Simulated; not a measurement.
# Zn2Cu2Se8Gd4, PBE: a self-consistent calculation at fixed positions

Program: an electronic-structure code (development build), plane waves with its own PAW datasets. The cell is a known structure type with other elements put in, at an estimated volume. It was generated, and needn't be a real material.

## Input

Lengths are in Å, energies in eV and positions fractional. Keys for the starting density, mixing and convergence are left out.

```yaml
crystal:
  lattice:
    - [3.996737, 0.0, 0.0]
    - [1.998368, -6.839585, 0.0]
    - [0.0, 0.0, -13.854162]
  atoms:
    - { symbol: Zn, position: [0.10992, 0.78016, 0.75] }
    - { symbol: Zn, position: [0.89008, 0.21984, 0.25] }
    - { symbol: Cu, position: [0.83736, 0.32528, 0.75] }
    - { symbol: Cu, position: [0.16264, 0.67472, 0.25] }
    - { symbol: Se, position: [0.0, 0.0, 0.0] }
    - { symbol: Se, position: [0.0, 0.0, 0.5] }
    - { symbol: Gd, position: [0.36565, 0.2687, 0.93689] }
    - { symbol: Gd, position: [0.63435, 0.7313, 0.43689] }
    - { symbol: Gd, position: [0.63435, 0.7313, 0.06311] }
    - { symbol: Gd, position: [0.36565, 0.2687, 0.56311] }
    - { symbol: Se, position: [0.43027, 0.13946, 0.75] }
    - { symbol: Se, position: [0.56973, 0.86054, 0.25] }
    - { symbol: Se, position: [0.26354, 0.47292, 0.38928] }
    - { symbol: Se, position: [0.73646, 0.52708, 0.88928] }
    - { symbol: Se, position: [0.73646, 0.52708, 0.61072] }
    - { symbol: Se, position: [0.26354, 0.47292, 0.11072] }
kpoints:
  mp_grid: { grid: [5, 3, 2], shift: [0.5, 0.5, 0.5] }
magnetization:
  spin_polarized: false
scf:
  occupations: { method: fermi_dirac }
  lower_state_search: "off"
hamiltonian:
  pseudopotentials: { kind: paw }
  xc: pbe
basis:
  ecutwfc: 420
```

## Result

- Free energy: -100958.3108 eV per cell, -6309.8944 eV per atom (its zero depends on the PAW datasets)
- Energy extrapolated to zero smearing: -100956.6845 eV per cell
- Valence electrons: 262
- k-points at the start of the run: 8
- Spin: not polarised

Electrons near each atom are the smooth valence density's integral over a sphere (radii in Å: Zn 1.40, Cu 1.40, Se 1.40, Gd 1.40). The spheres may overlap, only waves up to 11 Å⁻¹ are summed, and the values aren't ionic charges.

| Atom | Electrons |
|---|---|
| Zn 1 | 10.75 |
| Zn 2 | 10.75 |
| Cu 3 | 18.78 |
| Cu 4 | 18.78 |
| Se 5 | 15.10 |
| Se 6 | 15.10 |
| Gd 7 | 15.96 |
| Gd 8 | 15.96 |
| Gd 9 | 15.96 |
| Gd 10 | 15.96 |
| Se 11 | 15.19 |
| Se 12 | 15.19 |
| Se 13 | 15.18 |
| Se 14 | 15.18 |
| Se 15 | 15.18 |
| Se 16 | 15.18 |

Long-wave Fourier components of the smooth valence density, as its integral over the cell times exp(-iG·r), in electrons:

| h k l | d, Å | Re | Im |
|---|---|---|---|
| 0 0 2 | 6.927 | -2.74 | 0.00 |
| 0 1 0 | 6.840 | -29.3 | 0.00 |
| 0 1 1 | 6.133 | 49.6 | 0.00 |
| 0 1 -1 | 6.133 | -49.6 | 0.00 |
| 0 1 2 | 4.867 | 7.15 | 0.00 |
| 0 1 -2 | 4.867 | 7.15 | 0.00 |
| 1 0 0 | 3.836 | -3.87 | 0.00 |
| 1 1 0 | 3.836 | -3.87 | 0.00 |
| 0 1 3 | 3.827 | 9.86 | 0.00 |
| 0 1 -3 | 3.827 | -9.86 | 0.00 |
| 1 0 1 | 3.697 | -21.8 | 0.00 |
| 1 0 -1 | 3.697 | 21.8 | 0.00 |
| 1 1 1 | 3.697 | 21.8 | 0.00 |
| 1 1 -1 | 3.697 | -21.8 | 0.00 |

This state isn't known to be the ground state.
